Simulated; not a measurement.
# O4Cl2Cd2Bi2, r2SCAN: a self-consistent calculation at fixed positions

Program: an electronic-structure code (development build), plane waves with its own PAW datasets. The cell is strained, with displaced atoms. It was generated, and needn't be a real material.

## Input

Lengths are in Å, energies in eV and positions fractional. Keys for the starting density, mixing and convergence are left out.

```yaml
crystal:
  lattice:
    - [7.451702, -0.057982, -2.9e-05]
    - [-0.031633, 4.103994, 0.028601]
    - [-1.189361, 0.050274, 5.816396]
  atoms:
    - { symbol: O, position: [0.840535, 0.259877, 0.515061] }
    - { symbol: O, position: [0.1402, 0.737569, 0.47992] }
    - { symbol: O, position: [0.400849, 0.268309, 0.555013] }
    - { symbol: O, position: [0.599968, 0.769685, 0.432124] }
    - { symbol: Cl, position: [0.822866, 0.73699, 0.046248] }
    - { symbol: Cl, position: [0.184573, 0.251758, 0.964042] }
    - { symbol: Cd, position: [0.925736, 0.752478, 0.673234] }
    - { symbol: Cd, position: [0.088859, 0.242376, 0.323258] }
    - { symbol: Bi, position: [0.594548, 0.254334, 0.304282] }
    - { symbol: Bi, position: [0.40018, 0.755566, 0.677771] }
kpoints:
  mp_grid: { grid: [3, 5, 3], shift: [0.5, 0.5, 0.5] }
magnetization:
  spin_polarized: false
scf:
  occupations: { method: fermi_dirac, width: 0.1425 }
  lower_state_search: "off"
hamiltonian:
  pseudopotentials: { kind: paw }
  xc: r2scan
basis:
  ecutwfc: 500
```

## Result

- Free energy: -45802.5563 eV per cell, -4580.2556 eV per atom (its zero depends on the PAW datasets)
- Energy extrapolated to zero smearing: -45802.5563 eV per cell
- Valence electrons: 108
- k-points at the start of the run: 23
- Spin: not polarised

Electrons near each atom are the smooth valence density's integral over a sphere (radii in Å: O 0.95, Cl 1.28, Cd 1.40, Bi 1.40). The spheres may overlap, only waves up to 11 Å⁻¹ are summed, and the values aren't ionic charges.

| Atom | Electrons |
|---|---|
| O 1 | 5.73 |
| O 2 | 5.75 |
| O 3 | 5.75 |
| O 4 | 5.74 |
| Cl 5 | 6.26 |
| Cl 6 | 6.29 |
| Cd 7 | 18.69 |
| Cd 8 | 18.70 |
| Bi 9 | 12.95 |
| Bi 10 | 12.88 |

Long-wave Fourier components of the smooth valence density, as its integral over the cell times exp(-iG·r), in electrons:

| h k l | d, Å | Re | Im |
|---|---|---|---|
| 1 0 0 | 7.300 | 13.4 | -1.46 |
| 0 0 1 | 5.816 | -35.6 | -1.68 |
| 1 0 -1 | 5.070 | -1.15 | -0.40 |
| 1 0 1 | 4.161 | 0.12 | 1.67 |
| 0 1 0 | 4.103 | -0.07 | -0.03 |
| 2 0 0 | 3.650 | 16.4 | -1.31 |
| 1 -1 0 | 3.596 | 9.86 | -1.70 |
| 1 1 0 | 3.558 | -9.52 | 1.39 |
| 2 0 -1 | 3.415 | 26.1 | -1.36 |
| 0 1 1 | 3.375 | -35.3 | -1.32 |
| 0 1 -1 | 3.331 | 34.6 | -0.88 |
| 1 -1 -1 | 3.223 | -3.39 | 1.43 |
| 1 1 -1 | 3.158 | 4.22 | -2.00 |
| 1 1 1 | 2.926 | -16.4 | 0.05 |

This state isn't known to be the ground state.
